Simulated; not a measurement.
# Hg4Ca2Zn4, PBE: a self-consistent calculation at fixed positions

Program: an electronic-structure code (development build), plane waves with its own PAW datasets. The cell is a slab in vacuum. It was generated, and needn't be a real material.

## Input

Lengths are in Å, energies in eV and positions fractional. Keys for the starting density, mixing and convergence are left out.

```yaml
crystal:
  lattice:
    - [4.285043, 0.0, 0.0]
    - [-0.275746, 6.9546, 0.0]
    - [0.0, 0.0, 17.919615]
  atoms:
    - { symbol: Hg, position: [0.257075, 0.255095, 0.177102] }
    - { symbol: Hg, position: [0.769358, 0.242966, 0.401864] }
    - { symbol: Hg, position: [0.27886, 0.774409, 0.034347] }
    - { symbol: Hg, position: [0.766953, 0.787145, 0.254326] }
    - { symbol: Ca, position: [0.762516, 0.05441, 0.102305] }
    - { symbol: Ca, position: [0.255063, 0.009066, 0.320366] }
    - { symbol: Zn, position: [0.287737, 0.61583, 0.180651] }
    - { symbol: Zn, position: [0.797757, 0.658514, 0.39265] }
    - { symbol: Zn, position: [0.260383, 0.390084, 0.030835] }
    - { symbol: Zn, position: [0.715098, 0.352097, 0.254196] }
kpoints:
  mp_grid: { grid: [4, 3, 1], shift: [0.5, 0.0, 0.0] }
magnetization:
  spin_polarized: false
scf:
  occupations: { method: fermi_dirac }
  lower_state_search: "off"
hamiltonian:
  pseudopotentials: { kind: paw }
  xc: pbe
basis:
  ecutwfc: 420
```

## Result

- Free energy: -72161.9606 eV per cell, -7216.1961 eV per atom (its zero depends on the PAW datasets)
- Energy extrapolated to zero smearing: -72161.8498 eV per cell
- Valence electrons: 148
- k-points at the start of the run: 6
- Spin: not polarised

Electrons near each atom are the smooth valence density's integral over a sphere (radii in Å: Hg 1.40, Ca 1.40, Zn 1.40). The spheres may overlap, only waves up to 11 Å⁻¹ are summed, and the values aren't ionic charges.

| Atom | Electrons |
|---|---|
| Hg 1 | 18.82 |
| Hg 2 | 18.54 |
| Hg 3 | 18.56 |
| Hg 4 | 18.70 |
| Ca 5 | 8.42 |
| Ca 6 | 8.47 |
| Zn 7 | 11.16 |
| Zn 8 | 10.96 |
| Zn 9 | 10.99 |
| Zn 10 | 11.20 |

Long-wave Fourier components of the smooth valence density, as its integral over the cell times exp(-iG·r), in electrons:

| h k l | d, Å | Re | Im |
|---|---|---|---|
| 0 0 1 | 17.920 | 22.0 | -99.9 |
| 0 0 2 | 8.960 | -15.9 | -7.08 |
| 0 1 0 | 6.955 | -5.54 | -3.31 |
| 0 1 1 | 6.483 | -7.61 | 12.9 |
| 0 1 -1 | 6.483 | 2.61 | 8.52 |
| 0 0 3 | 5.973 | 12.2 | -14.2 |
| 0 1 2 | 5.494 | -0.25 | 5.10 |
| 0 1 -2 | 5.494 | -2.60 | 0.37 |
| 0 1 3 | 4.531 | -4.63 | 15.0 |
| 0 1 -3 | 4.531 | 15.6 | 18.9 |
| 0 0 4 | 4.480 | 8.41 | 6.50 |
| 1 0 0 | 4.282 | -1.80 | -0.37 |
| 1 0 1 | 4.165 | 1.99 | -46.3 |
| 1 0 -1 | 4.165 | -17.7 | -48.1 |

This state isn't known to be the ground state.
